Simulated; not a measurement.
# WCu2S4, PBE: a self-consistent calculation at fixed positions

Program: an electronic-structure code (development build), plane waves with its own PAW datasets. The cell is disordered. It was generated, and needn't be a real material.

## Input

Lengths are in Å, energies in eV and positions fractional. Keys for the starting density, mixing and convergence are left out.

```yaml
crystal:
  lattice:
    - [5.126708, 0.179518, 1.016398]
    - [0.069674, 5.769538, 0.989653]
    - [-0.520487, 0.037136, 5.250321]
  atoms:
    - { symbol: W, position: [0.979502, 0.781834, 0.789358] }
    - { symbol: Cu, position: [0.505431, 0.462245, 0.808587] }
    - { symbol: Cu, position: [0.232706, 0.540794, 0.315579] }
    - { symbol: S, position: [0.931295, 0.214069, 0.033872] }
    - { symbol: S, position: [0.391318, 0.00171, 0.011266] }
    - { symbol: S, position: [0.705624, 0.735127, 0.324644] }
    - { symbol: S, position: [0.643708, 0.142472, 0.471931] }
kpoints:
  mp_grid: { grid: [4, 3, 4], shift: [0.5, 0.0, 0.5] }
magnetization:
  spin_polarized: false
scf:
  occupations: { method: fermi_dirac }
  lower_state_search: "off"
hamiltonian:
  pseudopotentials: { kind: paw }
  xc: pbe
basis:
  ecutwfc: 420
```

## Result

- Free energy: -27234.5116 eV per cell, -3890.6445 eV per atom (its zero depends on the PAW datasets)
- Energy extrapolated to zero smearing: -27234.3818 eV per cell
- Valence electrons: 76
- k-points at the start of the run: 24
- Spin: not polarised

Electrons near each atom are the smooth valence density's integral over a sphere (radii in Å: W 1.40, Cu 1.40, S 1.32). The spheres may overlap, only waves up to 11 Å⁻¹ are summed, and the values aren't ionic charges.

| Atom | Electrons |
|---|---|
| W 1 | 11.69 |
| Cu 2 | 18.02 |
| Cu 3 | 17.97 |
| S 4 | 4.94 |
| S 5 | 4.95 |
| S 6 | 4.97 |
| S 7 | 4.94 |

Long-wave Fourier components of the smooth valence density, as its integral over the cell times exp(-iG·r), in electrons:

| h k l | d, Å | Re | Im |
|---|---|---|---|
| 0 1 0 | 5.754 | -23.3 | 7.81 |
| 1 0 0 | 5.195 | -7.93 | -8.20 |
| 0 0 1 | 5.177 | 4.38 | 4.80 |
| 0 1 1 | 4.216 | 3.90 | -2.23 |
| 1 1 0 | 3.982 | 15.6 | 25.4 |
| 1 0 1 | 3.833 | -13.7 | -5.25 |
| 1 -1 0 | 3.741 | 8.91 | 4.00 |
| 0 1 -1 | 3.563 | 2.38 | -3.73 |
| 1 0 -1 | 3.521 | 10.9 | 9.24 |
| 1 1 1 | 3.475 | 6.56 | 5.00 |
| 1 -1 -1 | 3.103 | -17.2 | -26.8 |
| 1 -1 1 | 2.965 | 29.8 | 10.5 |
| 1 1 -1 | 2.912 | 1.68 | -21.5 |
| 0 2 0 | 2.877 | 16.2 | -1.73 |

This state isn't known to be the ground state.
